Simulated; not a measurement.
# Y2C2I2, Hartree-Fock: a self-consistent calculation at fixed positions

Program: an electronic-structure code (development build), plane waves with its own PAW datasets. The cell is strained, with displaced atoms. It was generated, and needn't be a real material.

## Input

Lengths are in Å, energies in eV and positions fractional. Keys for the starting density, mixing and convergence are left out.

```yaml
crystal:
  lattice:
    - [0.046869, 3.766814, 0.001159]
    - [3.552017, -1.83992, 0.028081]
    - [0.456468, 0.003446, -10.063648]
  atoms:
    - { symbol: "Y", position: [0.161177, 0.294179, 0.86373] }
    - { symbol: "Y", position: [0.84508, 0.714017, 0.131063] }
    - { symbol: C, position: [0.42423, 0.859707, 0.968398] }
    - { symbol: C, position: [0.572096, 0.155318, 0.030936] }
    - { symbol: I, position: [0.166029, 0.35547, 0.328797] }
    - { symbol: I, position: [0.825248, 0.657643, 0.66679] }
kpoints:
  mp_grid: { grid: [4, 4, 1], shift: [0, 0, 0] }
magnetization:
  spin_polarized: false
scf:
  occupations: { method: gaussian, width: 0.2943 }
hamiltonian:
  pseudopotentials: { kind: paw }
  xc: hf
basis:
  ecutwfc: 420
```

## Result

The hybrid ran on the mesh above. Its free energy and density were then corrected to a 5×5×2 mesh, by adding the change that a PBE run showed between the two meshes.

- Free energy: -23006.2521 eV per cell, -3834.3753 eV per atom (its zero depends on the PAW datasets)
- Valence electrons: 64
- k-points at the start of the run: 10
- Spin: not polarised

Electrons near each atom are the smooth valence density's integral over a sphere (radii in Å: Y 1.40, C 1.06, I 1.40). The spheres may overlap, only waves up to 11 Å⁻¹ are summed, and the values aren't ionic charges.

| Atom | Electrons |
|---|---|
| Y 1 | 8.87 |
| Y 2 | 8.90 |
| C 3 | 4.50 |
| C 4 | 4.51 |
| I 5 | 15.26 |
| I 6 | 15.26 |

Long-wave Fourier components of the smooth valence density, as its integral over the cell times exp(-iG·r), in electrons:

| h k l | d, Å | Re | Im |
|---|---|---|---|
| 0 0 1 | 10.067 | 5.23 | 0.01 |
| 0 0 2 | 5.034 | -9.93 | -0.43 |
| 0 1 0 | 3.572 | -13.5 | 0.50 |
| 0 1 1 | 3.407 | -1.05 | 0.12 |
| 1 0 0 | 3.366 | 12.2 | 0.11 |
| 0 0 3 | 3.356 | 17.2 | 0.48 |
| 0 1 -1 | 3.328 | 15.5 | -0.96 |
| 1 -1 0 | 3.298 | 12.5 | 0.42 |
| 1 0 1 | 3.209 | -14.4 | -0.98 |
| 1 0 -1 | 3.176 | 3.53 | 0.22 |
| 1 -1 -1 | 3.151 | -14.1 | -1.50 |
| 1 -1 1 | 3.118 | 6.16 | 0.67 |
| 0 1 2 | 2.966 | 30.9 | -0.24 |
| 0 1 -2 | 2.863 | -12.6 | 0.84 |

This state isn't known to be the ground state.
